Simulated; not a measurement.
# BaLa2CoO5, PBE: a self-consistent calculation at fixed positions

Program: an electronic-structure code (development build), plane waves with its own PAW datasets. The cell is a known structure type with other elements put in, at an estimated volume. It was generated, and needn't be a real material.

## Input

Lengths are in Å, energies in eV and positions fractional. Keys for the starting density, mixing and convergence are left out.

```yaml
crystal:
  lattice:
    - [0.0, 6.057193, 0.0]
    - [3.886947, 0.0, 0.0]
    - [1.943473, 3.028596, -6.004347]
  atoms:
    - { symbol: Ba, position: [0.0, 0.0, 0.0] }
    - { symbol: La, position: [0.7033, 0.2033, 0.5934] }
    - { symbol: La, position: [0.2967, 0.7967, 0.4066] }
    - { symbol: Co, position: [0.5, 0.5, 0.0] }
    - { symbol: O, position: [0.5, 0.0, 0.0] }
    - { symbol: O, position: [0.11, 0.353, 0.294] }
    - { symbol: O, position: [0.596, 0.353, 0.294] }
    - { symbol: O, position: [0.89, 0.647, 0.706] }
    - { symbol: O, position: [0.404, 0.647, 0.706] }
kpoints:
  mp_grid: { grid: [4, 5, 3], shift: [0.5, 0.0, 0.0] }
magnetization:
  spin_polarized: false
scf:
  occupations: { method: methfessel_paxton, width: 0.0292 }
  lower_state_search: "off"
hamiltonian:
  pseudopotentials: { kind: paw }
  xc: pbe
basis:
  ecutwfc: 420
```

## Result

- Free energy: -26423.3515 eV per cell, -2935.9279 eV per atom (its zero depends on the PAW datasets)
- Energy extrapolated to zero smearing: -26423.3513 eV per cell
- Valence electrons: 79
- k-points at the start of the run: 30
- Spin: not polarised

Electrons near each atom are the smooth valence density's integral over a sphere (radii in Å: Ba 1.40, La 1.40, Co 1.39, O 0.95). The spheres may overlap, only waves up to 11 Å⁻¹ are summed, and the values aren't ionic charges.

| Atom | Electrons |
|---|---|
| Ba 1 | 7.34 |
| La 2 | 8.35 |
| La 3 | 8.35 |
| Co 4 | 16.72 |
| O 5 | 5.71 |
| O 6 | 5.61 |
| O 7 | 5.61 |
| O 8 | 5.61 |
| O 9 | 5.61 |

Long-wave Fourier components of the smooth valence density, as its integral over the cell times exp(-iG·r), in electrons:

| h k l | d, Å | Re | Im |
|---|---|---|---|
| 0 0 1 | 6.004 | 8.62 | 0.00 |
| 1 0 0 | 5.408 | -19.2 | 0.00 |
| 1 0 1 | 5.408 | -19.2 | 0.00 |
| 0 1 0 | 3.698 | -13.0 | 0.00 |
| 0 1 1 | 3.698 | -13.0 | 0.00 |
| 1 0 -1 | 3.340 | -5.61 | 0.00 |
| 1 0 2 | 3.340 | -5.61 | 0.00 |
| 1 -1 0 | 3.271 | 3.57 | 0.00 |
| 1 1 1 | 3.271 | 3.57 | 0.00 |
| 2 0 1 | 3.029 | 10.6 | 0.00 |
| 0 0 2 | 3.002 | 8.19 | 0.00 |
| 1 1 0 | 2.873 | 17.2 | 0.00 |
| 1 1 2 | 2.873 | 17.2 | 0.00 |
| 1 -1 1 | 2.873 | 17.2 | 0.00 |

This state isn't known to be the ground state.
